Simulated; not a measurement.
# Ti6Ir2, a composed functional: a self-consistent calculation at fixed positions

Program: an electronic-structure code (development build), plane waves with its own PAW datasets. The cell matches entry 1537943 of the Crystallography Open Database, at 1.050 times its volume per atom.

## Input

Lengths are in Å, energies in eV and positions fractional. Keys for the starting density, mixing and convergence are left out.

```yaml
crystal:
  lattice:
    - [5.083444, 0.0, 0.0]
    - [0.0, 5.083444, 0.0]
    - [0.0, 0.0, 5.083444]
  atoms:
    - { symbol: Ti, position: [0.25, 0.0, 0.5] }
    - { symbol: Ti, position: [0.5, 0.75, 0.0] }
    - { symbol: Ti, position: [0.75, 0.0, 0.5] }
    - { symbol: Ti, position: [0.5, 0.25, 0.0] }
    - { symbol: Ti, position: [0.0, 0.5, 0.75] }
    - { symbol: Ti, position: [0.0, 0.5, 0.25] }
    - { symbol: Ir, position: [0.0, 0.0, 0.0] }
    - { symbol: Ir, position: [0.5, 0.5, 0.5] }
kpoints:
  mp_grid: { grid: [4, 4, 4], shift: [0.5, 0.5, 0.5] }
magnetization:
  spin_polarized: false
scf:
  occupations: { method: fermi_dirac }
  lower_state_search: "off"
hamiltonian:
  pseudopotentials: { kind: paw }
  xc:
    exchange: { pbe: { weight: 1.0, kappa: 1.191, mu: 0.1179 } }
    correlation: pbe
basis:
  ecutwfc: 420
```

## Result

- Free energy: -38375.2103 eV per cell, -4796.9013 eV per atom (its zero depends on the PAW datasets)
- Energy extrapolated to zero smearing: -38375.0291 eV per cell
- Valence electrons: 106
- k-points at the start of the run: 4
- Spin: not polarised

Electrons near each atom are the smooth valence density's integral over a sphere (radii in Å: Ti 1.40, Ir 1.40). The spheres may overlap, only waves up to 11 Å⁻¹ are summed, and the values aren't ionic charges.

| Atom | Electrons |
|---|---|
| Ti 1 | 11.00 |
| Ti 2 | 11.00 |
| Ti 3 | 11.00 |
| Ti 4 | 11.00 |
| Ti 5 | 11.00 |
| Ti 6 | 11.00 |
| Ir 7 | 15.97 |
| Ir 8 | 15.97 |

Long-wave Fourier components of the smooth valence density, as its integral over the cell times exp(-iG·r), in electrons:

| h k l | d, Å | Re | Im |
|---|---|---|---|
| 0 1 1 | 3.595 | 6.57 | 0.00 |
| 0 1 -1 | 3.595 | 6.57 | 0.00 |
| 1 0 1 | 3.595 | 6.57 | 0.00 |
| 1 0 -1 | 3.595 | 6.57 | 0.00 |
| 1 1 0 | 3.595 | 6.57 | 0.00 |
| 1 -1 0 | 3.595 | 6.57 | 0.00 |
| 0 0 2 | 2.542 | 29.0 | 0.00 |
| 0 2 0 | 2.542 | 29.0 | 0.00 |
| 2 0 0 | 2.542 | 29.0 | 0.00 |
| 0 1 2 | 2.273 | 22.3 | 0.00 |
| 0 1 -2 | 2.273 | 22.3 | 0.00 |
| 0 2 1 | 2.273 | -22.3 | 0.00 |
| 0 2 -1 | 2.273 | -22.3 | 0.00 |
| 1 0 2 | 2.273 | -22.3 | 0.00 |

This state isn't known to be the ground state.
